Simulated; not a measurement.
# Si2Zr2O8, PBE: a self-consistent calculation at fixed positions

Program: an electronic-structure code (development build), plane waves with its own PAW datasets. The cell is strained, with displaced atoms. It was generated, and needn't be a real material.

## Input

Lengths are in Å, energies in eV and positions fractional. Keys for the starting density, mixing and convergence are left out.

```yaml
crystal:
  lattice:
    - [-3.136353, 3.372871, 3.035948]
    - [3.296852, -3.1672, 2.986037]
    - [3.26331, 3.294158, -2.808694]
  atoms:
    - { symbol: Si, position: [0.347955, 0.626984, 0.761189] }
    - { symbol: Si, position: [0.634892, 0.389301, 0.251884] }
    - { symbol: Zr, position: [0.884887, 0.119055, 0.743479] }
    - { symbol: Zr, position: [0.136502, 0.899431, 0.238777] }
    - { symbol: O, position: [0.279112, 0.201829, 0.070051] }
    - { symbol: O, position: [0.177931, 0.616602, 0.924304] }
    - { symbol: O, position: [0.665258, 0.215064, 0.452417] }
    - { symbol: O, position: [0.204079, 0.24478, 0.562872] }
    - { symbol: O, position: [0.738158, 0.796152, 0.921857] }
    - { symbol: O, position: [0.816543, 0.733628, 0.456776] }
    - { symbol: O, position: [0.383486, 0.823169, 0.573448] }
    - { symbol: O, position: [0.794973, 0.376673, 0.064334] }
kpoints:
  mp_grid: { grid: [4, 4, 4], shift: [0.0, 0.0, 0.5] }
magnetization:
  spin_polarized: false
scf:
  occupations: { method: fermi_dirac }
  lower_state_search: "off"
hamiltonian:
  pseudopotentials: { kind: paw }
  xc: pbe
basis:
  ecutwfc: 420
```

## Result

- Free energy: -14193.8654 eV per cell, -1182.8221 eV per atom (its zero depends on the PAW datasets)
- Energy extrapolated to zero smearing: -14193.8654 eV per cell
- Valence electrons: 80
- k-points at the start of the run: 32
- Spin: not polarised

Electrons near each atom are the smooth valence density's integral over a sphere (radii in Å: Si 1.40, Zr 1.40, O 0.95). The spheres may overlap, only waves up to 11 Å⁻¹ are summed, and the values aren't ionic charges.

| Atom | Electrons |
|---|---|
| Si 1 | 6.98 |
| Si 2 | 7.81 |
| Zr 3 | 10.23 |
| Zr 4 | 10.22 |
| O 5 | 5.89 |
| O 6 | 6.05 |
| O 7 | 5.87 |
| O 8 | 5.84 |
| O 9 | 5.77 |
| O 10 | 5.91 |
| O 11 | 5.83 |
| O 12 | 5.95 |

Long-wave Fourier components of the smooth valence density, as the integral over the cell of the density times exp(-iG·r), in electrons:

| h k l | d, Å | Re | Im |
|---|---|---|---|
| 0 0 1 | 4.753 | -0.46 | 2.06 |
| 1 0 0 | 4.613 | 8.58 | 0.43 |
| 1 -1 0 | 4.586 | 0.98 | -2.31 |
| 0 1 0 | 4.545 | 8.21 | -1.23 |
| 0 1 -1 | 4.317 | -6.65 | 0.54 |
| 1 0 -1 | 4.317 | 7.56 | -2.14 |
| 1 -1 1 | 3.326 | -21.0 | -0.91 |
| 1 -1 -1 | 3.275 | 20.7 | -0.54 |
| 1 1 -1 | 3.003 | 1.13 | 2.66 |
| 1 0 1 | 2.786 | 2.27 | -0.79 |
| 0 1 1 | 2.756 | -6.25 | 0.69 |
| 2 -1 0 | 2.666 | 3.51 | -1.11 |
| 1 1 0 | 2.642 | 2.26 | -1.70 |
| 1 -2 0 | 2.627 | 5.44 | 0.54 |

This state isn't known to be the ground state.
